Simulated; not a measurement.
# Ti4Cd2, PBEsol with spin-orbit coupling: a self-consistent calculation at fixed positions

Program: an electronic-structure code (development build), plane waves with its own PAW datasets. The cell is a crystal's, with a point defect. It was generated, and needn't be a real material.

## Input

Lengths are in Å, energies in eV and positions fractional. Keys for the starting density, mixing and convergence are left out.

```yaml
crystal:
  lattice:
    - [-0.145546, 5.801016, 0.071256]
    - [2.882063, -0.072773, -0.09951]
    - [1.710477, -1.570084, -6.329626]
  atoms:
    - { symbol: Ti, position: [0.837447, 0.295229, 0.327647], spin: 1, spin_axis: [0.2537, -0.23288, -0.93883] }
    - { symbol: Cd, position: [0.334106, 0.312335, 0.336665] }
    - { symbol: Ti, position: [0.633803, 0.664525, 0.641058], spin: 1, spin_axis: [0.2537, -0.23288, -0.93883] }
    - { symbol: Ti, position: [0.167318, 0.671201, 0.648691], spin: 1, spin_axis: [0.2537, -0.23288, -0.93883] }
    - { symbol: Cd, position: [0.987833, 0.997242, 0.007389] }
    - { symbol: Ti, position: [0.480681, 0.007578, 0.013592], spin: 1, spin_axis: [0.2537, -0.23288, -0.93883] }
kpoints:
  mp_grid: { grid: [3, 6, 3], shift: [0.0, 0.0, 0.0] }
magnetization:
  noncollinear: true
  spin_orbit: true
scf:
  occupations: { method: fermi_dirac }
hamiltonian:
  pseudopotentials: { kind: paw_fr }
  xc: pbesol
basis:
  ecutwfc: 420
```

## Result

- Free energy: -26268.4582 eV per cell, -4378.0764 eV per atom (its zero depends on the PAW datasets)
- Energy extrapolated to zero smearing: -26268.3245 eV per cell
- Valence electrons: 88
- k-points at the start of the run: 54
- Spin: spinor wavefunctions
- Total spin moment of the cell: about (0.0, 0.0, 0.0) μB

Electrons near each atom are the smooth valence density's integral over a sphere (radii in Å: Ti 1.40, Cd 1.40). The spheres may overlap, only waves up to 11 Å⁻¹ are summed, and the values aren't ionic charges. The spin moments are the program's own, under a smooth weight round each atom that overlaps its neighbours', so an atom can show some of a neighbour's spin and they needn't add up to the total.

| Atom | Electrons | Spin moment (x, y, z), μB |
|---|---|---|
| Ti 1 | 10.99 | 0.00, 0.00, 0.00 |
| Cd 2 | 19.19 | 0.00, 0.00, 0.00 |
| Ti 3 | 10.92 | 0.00, 0.00, -0.01 |
| Ti 4 | 10.94 | 0.00, 0.00, -0.01 |
| Cd 5 | 19.00 | 0.00, 0.00, 0.00 |
| Ti 6 | 10.90 | 0.00, 0.00, 0.00 |

Long-wave Fourier components of the smooth valence density, as its integral over the cell times exp(-iG·r), in electrons:

| h k l | d, Å | Re | Im |
|---|---|---|---|
| 0 0 1 | 6.249 | 1.29 | -9.84 |
| 1 0 0 | 5.616 | 2.12 | -7.64 |
| 1 0 -1 | 4.809 | 14.5 | 2.52 |
| 1 0 1 | 3.743 | 5.96 | 5.61 |
| 0 0 2 | 3.124 | 6.91 | 1.33 |
| 1 0 -2 | 3.072 | 2.87 | 4.47 |
| 0 1 1 | 2.845 | 1.85 | 1.19 |
| 2 0 -1 | 2.837 | 1.39 | -0.88 |
| 2 0 0 | 2.808 | 5.69 | 8.16 |
| 0 1 0 | 2.758 | 6.02 | -6.53 |
| 1 -1 -1 | 2.632 | 3.18 | 4.14 |
| 1 1 0 | 2.500 | 3.99 | 4.71 |
| 1 0 2 | 2.482 | 10.3 | 1.06 |
| 1 1 1 | 2.453 | 10.5 | 2.13 |

This state isn't known to be the ground state.
